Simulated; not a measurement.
# RhTa, PBE: a self-consistent calculation at fixed positions

Program: an electronic-structure code (development build), plane waves with its own PAW datasets. The system is an isolated atom, molecule or cluster in a periodic box.

## Input

Lengths are in Å, energies in eV and positions fractional. Keys for the starting density, mixing and convergence are left out.

```yaml
crystal:
  lattice:
    - [9.19967, 0.0, 0.0]
    - [0.0, 8.046495, 0.0]
    - [0.0, 0.0, 10.639415]
  atoms:
    - { symbol: Rh, position: [0.427423051, 0.465543169, 0.63563077], spin: 3.0 }
    - { symbol: Ta, position: [0.572576949, 0.534456831, 0.36436923], spin: 3.0 }
kpoints:
  mp_grid: { grid: [1, 1, 1], shift: [0.0, 0.0, 0.0] }
magnetization:
  spin_polarized: true
scf:
  occupations: { method: fermi_dirac }
hamiltonian:
  pseudopotentials: { kind: paw }
  xc: pbe
basis:
  ecutwfc: 420
```

## Result

- Free energy: -16323.1851 eV per cell, -8161.5926 eV per atom (its zero depends on the PAW datasets)
- Energy extrapolated to zero smearing: -16323.0121 eV per cell
- Valence electrons: 30
- k-points at the start of the run: 1
- Spin: collinear
- Total spin moment of the cell: about 2.0 μB

Electrons near each atom are the smooth valence density's integral over a sphere (radii in Å: Rh 1.40, Ta 1.40). The spheres may overlap, only waves up to 11 Å⁻¹ are summed, and the values aren't ionic charges. The spin moments are the program's own, from other spheres that don't overlap.

| Atom | Electrons | Spin moment, μB |
|---|---|---|
| Rh 1 | 15.70 | -1.37 |
| Ta 2 | 10.77 | 2.53 |

Long-wave Fourier components of the smooth valence density, as its integral over the cell times exp(-iG·r), in electrons:

| h k l | d, Å | Re | Im |
|---|---|---|---|
| 0 0 1 | 10.639 | -18.9 | 3.20 |
| 1 0 0 | 9.200 | -25.1 | -1.89 |
| 0 1 0 | 8.046 | -26.7 | -0.93 |
| 1 0 1 | 6.959 | 24.5 | -1.69 |
| 1 0 -1 | 6.959 | 7.18 | 4.21 |
| 0 1 1 | 6.418 | 21.0 | -2.61 |
| 0 1 -1 | 6.418 | 12.7 | 3.85 |
| 1 1 0 | 6.057 | 20.1 | 2.75 |
| 1 -1 0 | 6.057 | 24.9 | 1.05 |
| 0 0 2 | 5.320 | -2.98 | -4.39 |
| 1 1 1 | 5.263 | -24.0 | 0.80 |
| 1 1 -1 | 5.263 | -1.40 | -4.43 |
| 1 -1 1 | 5.263 | -20.0 | 2.56 |
| 1 -1 -1 | 5.263 | -11.4 | -3.94 |

This state isn't known to be the ground state.
